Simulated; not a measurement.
# Cl6HfP4, r2SCAN: a self-consistent calculation at fixed positions

Program: an electronic-structure code (development build), plane waves with its own PAW datasets. The cell is a known structure type with other elements put in, then strained and with its atoms displaced. It was generated, and needn't be a real material.

## Input

Lengths are in Å, energies in eV and positions fractional. Keys for the starting density, mixing and convergence are left out.

```yaml
crystal:
  lattice:
    - [6.061497, -0.001012, -0.000672]
    - [0.55935, 6.08798, -0.002038]
    - [1.738894, 1.797293, 6.58653]
  atoms:
    - { symbol: Cl, position: [0.148796, 0.64824, 0.082246] }
    - { symbol: Cl, position: [0.901876, 0.361095, 0.919223] }
    - { symbol: Hf, position: [0.018821, 0.008717, 0.974554] }
    - { symbol: Cl, position: [0.227404, 0.013846, 0.67539] }
    - { symbol: Cl, position: [0.78817, 0.938146, 0.309839] }
    - { symbol: Cl, position: [0.245096, 0.153512, 0.086118] }
    - { symbol: Cl, position: [0.693252, 0.914572, 0.888047] }
    - { symbol: P, position: [0.498307, 0.404318, 0.294579] }
    - { symbol: P, position: [0.50976, 0.615623, 0.704808] }
    - { symbol: P, position: [0.27675, 0.710194, 0.44015] }
    - { symbol: P, position: [0.704358, 0.357909, 0.525123] }
kpoints:
  mp_grid: { grid: [3, 3, 3], shift: [0.5, 0.5, 0.0] }
magnetization:
  spin_polarized: false
scf:
  occupations: { method: fermi_dirac }
  lower_state_search: "off"
hamiltonian:
  pseudopotentials: { kind: paw }
  xc: r2scan
basis:
  ecutwfc: 500
```

## Result

- Free energy: -25273.6242 eV per cell, -2297.6022 eV per atom (its zero depends on the PAW datasets)
- Energy extrapolated to zero smearing: -25273.5471 eV per cell
- Valence electrons: 88
- k-points at the start of the run: 14
- Spin: not polarised

Electrons near each atom are the smooth valence density's integral over a sphere (radii in Å: Cl 1.28, Hf 1.40, P 1.39). The spheres may overlap, only waves up to 11 Å⁻¹ are summed, and the values aren't ionic charges.

| Atom | Electrons |
|---|---|
| Cl 1 | 6.38 |
| Cl 2 | 6.45 |
| Hf 3 | 25.05 |
| Cl 4 | 6.44 |
| Cl 5 | 6.29 |
| Cl 6 | 6.52 |
| Cl 7 | 6.28 |
| P 8 | 4.15 |
| P 9 | 4.02 |
| P 10 | 3.94 |
| P 11 | 4.25 |

Long-wave Fourier components of the smooth valence density, as its integral over the cell times exp(-iG·r), in electrons:

| h k l | d, Å | Re | Im |
|---|---|---|---|
| 0 0 1 | 6.587 | 28.9 | 3.38 |
| 0 1 0 | 5.874 | 26.2 | -0.14 |
| 1 0 0 | 5.872 | 22.3 | -4.30 |
| 0 1 1 | 5.101 | 22.4 | 1.44 |
| 1 0 1 | 4.995 | 27.7 | -1.81 |
| 1 1 1 | 4.302 | 22.9 | -0.62 |
| 1 1 0 | 4.205 | 23.0 | -4.88 |
| 1 -1 0 | 4.102 | 20.2 | 0.34 |
| 1 0 -1 | 3.953 | 27.5 | -5.87 |
| 0 1 -1 | 3.904 | 19.4 | -7.84 |
| 1 -1 -1 | 3.517 | 15.0 | 1.71 |
| 1 -1 1 | 3.448 | 16.4 | 3.14 |
| 0 0 2 | 3.294 | 18.9 | 6.48 |
| 0 1 2 | 3.262 | 11.4 | 2.98 |

This state isn't known to be the ground state.
